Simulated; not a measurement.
# SnCo2Nb, a composed functional: a self-consistent calculation at fixed positions

Program: an electronic-structure code (development build), plane waves with its own PAW datasets. The cell is strained, with displaced atoms. It was generated, and needn't be a real material.

## Input

Lengths are in Å, energies in eV and positions fractional. Keys for the starting density, mixing and convergence are left out.

```yaml
crystal:
  lattice:
    - [-0.061975, 3.136404, 3.016047]
    - [3.087022, 0.013442, 2.94063]
    - [3.144036, 3.118001, -0.043573]
  atoms:
    - { symbol: Sn, position: [0.511609, 0.511647, 0.496207] }
    - { symbol: Co, position: [0.256158, 0.25424, 0.214702], spin: 3.0 }
    - { symbol: Co, position: [0.737944, 0.752938, 0.744264], spin: 3.0 }
    - { symbol: Nb, position: [0.978914, 0.994766, 0.004352], spin: 1.0 }
kpoints:
  mp_grid: { grid: [5, 5, 5], shift: [0, 0, 0] }
magnetization:
  spin_polarized: true
scf:
  occupations: { method: fermi_dirac }
hamiltonian:
  pseudopotentials: { kind: paw }
  xc:
    exchange: pbe
    correlation: pbe
    exx: [{ coeff: 0.191, omega: 0.676 }, { coeff: 0.124 }]
basis:
  ecutwfc: 420
```

## Result

- Free energy: -20830.5042 eV per cell, -5207.6260 eV per atom (its zero depends on the PAW datasets)
- Energy extrapolated to zero smearing: -20830.4892 eV per cell
- Valence electrons: 61
- k-points at the start of the run: 63
- Spin: collinear
- Total spin moment of the cell: about 3.0 μB

Electrons near each atom are the smooth valence density's integral over a sphere (radii in Å: Sn 1.40, Co 1.39, Nb 1.40). The spheres may overlap, only waves up to 11 Å⁻¹ are summed, and the values aren't ionic charges. The spin moments are the program's own, from other spheres that don't overlap.

| Atom | Electrons | Spin moment, μB |
|---|---|---|
| Sn 1 | 12.57 | 0.00 |
| Co 2 | 16.90 | 1.53 |
| Co 3 | 16.90 | 1.54 |
| Nb 4 | 11.39 | 0.11 |

Long-wave Fourier components of the smooth valence density, as its integral over the cell times exp(-iG·r), in electrons:

| h k l | d, Å | Re | Im |
|---|---|---|---|
| 1 0 0 | 3.625 | -2.93 | 1.76 |
| 0 0 1 | 3.596 | 1.22 | -0.13 |
| 1 1 1 | 3.528 | -2.19 | 2.13 |
| 0 1 0 | 3.507 | -1.42 | 0.95 |
| 0 1 1 | 3.145 | -10.0 | -3.14 |
| 1 0 1 | 3.120 | -10.0 | -3.47 |
| 1 1 0 | 2.998 | -10.5 | 0.05 |
| 1 -1 0 | 2.216 | 31.1 | 1.29 |
| 1 1 2 | 2.214 | 30.2 | 5.09 |
| 1 0 -1 | 2.213 | 30.7 | -2.15 |
| 2 1 1 | 2.173 | 30.0 | 2.94 |
| 0 1 -1 | 2.151 | 29.8 | -3.36 |
| 1 2 1 | 2.129 | 29.6 | 1.66 |
| 1 -1 -1 | 1.910 | 1.10 | 0.31 |

This state isn't known to be the ground state.
